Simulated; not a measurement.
# BPb3, LDA: a self-consistent calculation at fixed positions

Program: an electronic-structure code (development build), plane waves with its own PAW datasets. The cell is a known structure type with other elements put in, at an estimated volume. It was generated, and needn't be a real material.

## Input

Lengths are in Å, energies in eV and positions fractional. Keys for the starting density, mixing and convergence are left out.

```yaml
crystal:
  lattice:
    - [4.679679, 0.0, 0.0]
    - [0.0, 4.679679, 0.0]
    - [0.0, 0.0, 4.679679]
  atoms:
    - { symbol: B, position: [0.0, 0.0, 0.0] }
    - { symbol: Pb, position: [0.0, 0.5, 0.5] }
    - { symbol: Pb, position: [0.5, 0.0, 0.5] }
    - { symbol: Pb, position: [0.5, 0.5, 0.0] }
kpoints:
  mp_grid: { grid: [4, 4, 4], shift: [0.5, 0.5, 0.5] }
magnetization:
  spin_polarized: false
scf:
  occupations: { method: fermi_dirac }
  lower_state_search: "off"
hamiltonian:
  pseudopotentials: { kind: paw }
  xc: lda
basis:
  ecutwfc: 420
```

## Result

- Free energy: -34952.6580 eV per cell, -8738.1645 eV per atom (its zero depends on the PAW datasets)
- Energy extrapolated to zero smearing: -34952.6057 eV per cell
- Valence electrons: 45
- k-points at the start of the run: 4
- Spin: not polarised

Electrons near each atom are the smooth valence density's integral over a sphere (radii in Å: B 1.15, Pb 1.40). The spheres may overlap, only waves up to 11 Å⁻¹ are summed, and the values aren't ionic charges.

| Atom | Electrons |
|---|---|
| B 1 | 2.01 |
| Pb 2 | 12.00 |
| Pb 3 | 12.00 |
| Pb 4 | 12.00 |

Long-wave Fourier components of the smooth valence density, as its integral over the cell times exp(-iG·r), in electrons:

| h k l | d, Å | Re | Im |
|---|---|---|---|
| 0 0 1 | 4.680 | -8.36 | 0.00 |
| 0 1 0 | 4.680 | -8.36 | 0.00 |
| 1 0 0 | 4.680 | -8.36 | 0.00 |
| 0 1 1 | 3.309 | -6.75 | 0.00 |
| 0 1 -1 | 3.309 | -6.75 | 0.00 |
| 1 0 1 | 3.309 | -6.75 | 0.00 |
| 1 0 -1 | 3.309 | -6.75 | 0.00 |
| 1 1 0 | 3.309 | -6.75 | 0.00 |
| 1 -1 0 | 3.309 | -6.75 | 0.00 |
| 1 1 1 | 2.702 | 20.8 | 0.00 |
| 1 1 -1 | 2.702 | 20.8 | 0.00 |
| 1 -1 1 | 2.702 | 20.8 | 0.00 |
| 1 -1 -1 | 2.702 | 20.8 | 0.00 |
| 0 0 2 | 2.340 | 17.0 | 0.00 |

This state isn't known to be the ground state.
